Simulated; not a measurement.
# O2S4, r2SCAN: a self-consistent calculation at fixed positions

Program: an electronic-structure code (development build), plane waves with its own PAW datasets. The cell is a known structure type with other elements put in, at an estimated volume. It was generated, and needn't be a real material.

## Input

Lengths are in Å, energies in eV and positions fractional. Keys for the starting density, mixing and convergence are left out.

```yaml
crystal:
  lattice:
    - [4.407416, 0.0, 0.0]
    - [0.0, 5.316819, 0.0]
    - [0.0, 0.0, 3.294081]
  atoms:
    - { symbol: O, position: [0.0, 0.0, 0.0] }
    - { symbol: O, position: [0.5, 0.5, 0.5] }
    - { symbol: S, position: [0.2135, 0.3691, 0.0] }
    - { symbol: S, position: [0.7865, 0.6309, 0.0] }
    - { symbol: S, position: [0.7135, 0.1309, 0.5] }
    - { symbol: S, position: [0.2865, 0.8691, 0.5] }
kpoints:
  mp_grid: { grid: [4, 4, 6], shift: [0.5, 0.5, 0.5] }
magnetization:
  spin_polarized: false
scf:
  occupations: { method: fermi_dirac, width: 0.1308 }
  lower_state_search: "off"
hamiltonian:
  pseudopotentials: { kind: paw }
  xc: r2scan
basis:
  ecutwfc: 500
```

## Result

- Free energy: -4746.5750 eV per cell, -791.0958 eV per atom (its zero depends on the PAW datasets)
- Energy extrapolated to zero smearing: -4746.4663 eV per cell
- Valence electrons: 36
- k-points at the start of the run: 12
- Spin: not polarised

Electrons near each atom are the smooth valence density's integral over a sphere (radii in Å: O 0.95, S 1.32). The spheres may overlap, only waves up to 11 Å⁻¹ are summed, and the values aren't ionic charges.

| Atom | Electrons |
|---|---|
| O 1 | 5.49 |
| O 2 | 5.49 |
| S 3 | 5.11 |
| S 4 | 5.11 |
| S 5 | 5.11 |
| S 6 | 5.11 |

Long-wave Fourier components of the smooth valence density, as its integral over the cell times exp(-iG·r), in electrons:

| h k l | d, Å | Re | Im |
|---|---|---|---|
| 1 1 0 | 3.393 | 7.33 | 0.00 |
| 1 -1 0 | 3.393 | 7.33 | 0.00 |
| 0 1 1 | 2.800 | 2.41 | 0.00 |
| 0 1 -1 | 2.800 | 2.41 | 0.00 |
| 0 2 0 | 2.658 | 7.36 | 0.00 |
| 1 0 1 | 2.639 | 9.67 | 0.00 |
| 1 0 -1 | 2.639 | 9.67 | 0.00 |
| 1 1 1 | 2.364 | -4.11 | 0.00 |
| 1 1 -1 | 2.364 | -4.11 | 0.00 |
| 1 -1 1 | 2.364 | 4.11 | 0.00 |
| 1 -1 -1 | 2.364 | 4.11 | 0.00 |
| 1 2 0 | 2.276 | 5.10 | 0.00 |
| 1 -2 0 | 2.276 | -5.10 | 0.00 |
| 2 0 0 | 2.204 | 2.40 | 0.00 |

This state isn't known to be the ground state.
